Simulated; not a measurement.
# Te2Se3, a composed functional: a self-consistent calculation at fixed positions

Program: an electronic-structure code (development build), plane waves with its own PAW datasets. The cell is a known structure type with other elements put in, at an estimated volume. It was generated, and needn't be a real material.

## Input

Lengths are in Å, energies in eV and positions fractional. Keys for the starting density, mixing and convergence are left out.

```yaml
crystal:
  lattice:
    - [4.149831, 0.0, 0.0]
    - [-2.074915, 3.593861, 0.0]
    - [-2.074915, 1.197954, 9.751292]
  atoms:
    - { symbol: Te, position: [0.6, 0.4, 0.8] }
    - { symbol: Te, position: [0.4, 0.6, 0.2] }
    - { symbol: Se, position: [0.789, 0.211, 0.367] }
    - { symbol: Se, position: [0.211, 0.789, 0.633] }
    - { symbol: Se, position: [0.0, 0.0, 0.0] }
kpoints:
  mp_grid: { grid: [5, 5, 2], shift: [0.0, 0.0, 0.0] }
magnetization:
  spin_polarized: false
scf:
  occupations: { method: fermi_dirac }
  lower_state_search: "off"
hamiltonian:
  pseudopotentials: { kind: paw }
  xc: { exchange: { pbe: 0.63, rpw86: 0.37 }, correlation: pbe }
basis:
  ecutwfc: 420
```

## Result

- Free energy: -30441.8045 eV per cell, -6088.3609 eV per atom (its zero depends on the PAW datasets)
- Energy extrapolated to zero smearing: -30441.7326 eV per cell
- Valence electrons: 80
- k-points at the start of the run: 18
- Spin: not polarised

Electrons near each atom are the smooth valence density's integral over a sphere (radii in Å: Te 1.40, Se 1.40). The spheres may overlap, only waves up to 11 Å⁻¹ are summed, and the values aren't ionic charges.

| Atom | Electrons |
|---|---|
| Te 1 | 13.86 |
| Te 2 | 13.86 |
| Se 3 | 14.74 |
| Se 4 | 14.74 |
| Se 5 | 14.79 |

Long-wave Fourier components of the smooth valence density, as its integral over the cell times exp(-iG·r), in electrons:

| h k l | d, Å | Re | Im |
|---|---|---|---|
| 0 0 1 | 9.751 | 4.04 | 0.00 |
| 0 0 2 | 4.876 | -9.48 | 0.00 |
| 1 0 0 | 3.567 | 0.60 | 0.00 |
| 0 1 0 | 3.567 | 0.60 | 0.00 |
| 1 -1 -1 | 3.567 | 0.59 | 0.00 |
| 1 0 -1 | 3.490 | -2.59 | 0.00 |
| 0 1 1 | 3.490 | -2.59 | 0.00 |
| 1 -1 0 | 3.490 | -2.58 | 0.00 |
| 0 0 3 | 3.250 | 13.6 | 0.00 |
| 1 0 1 | 3.225 | 7.98 | 0.00 |
| 0 1 -1 | 3.225 | 7.98 | 0.00 |
| 1 -1 -2 | 3.225 | 7.99 | 0.00 |
| 0 1 2 | 3.062 | 50.5 | 0.00 |
| 1 0 -2 | 3.062 | 50.5 | 0.00 |

This state isn't known to be the ground state.
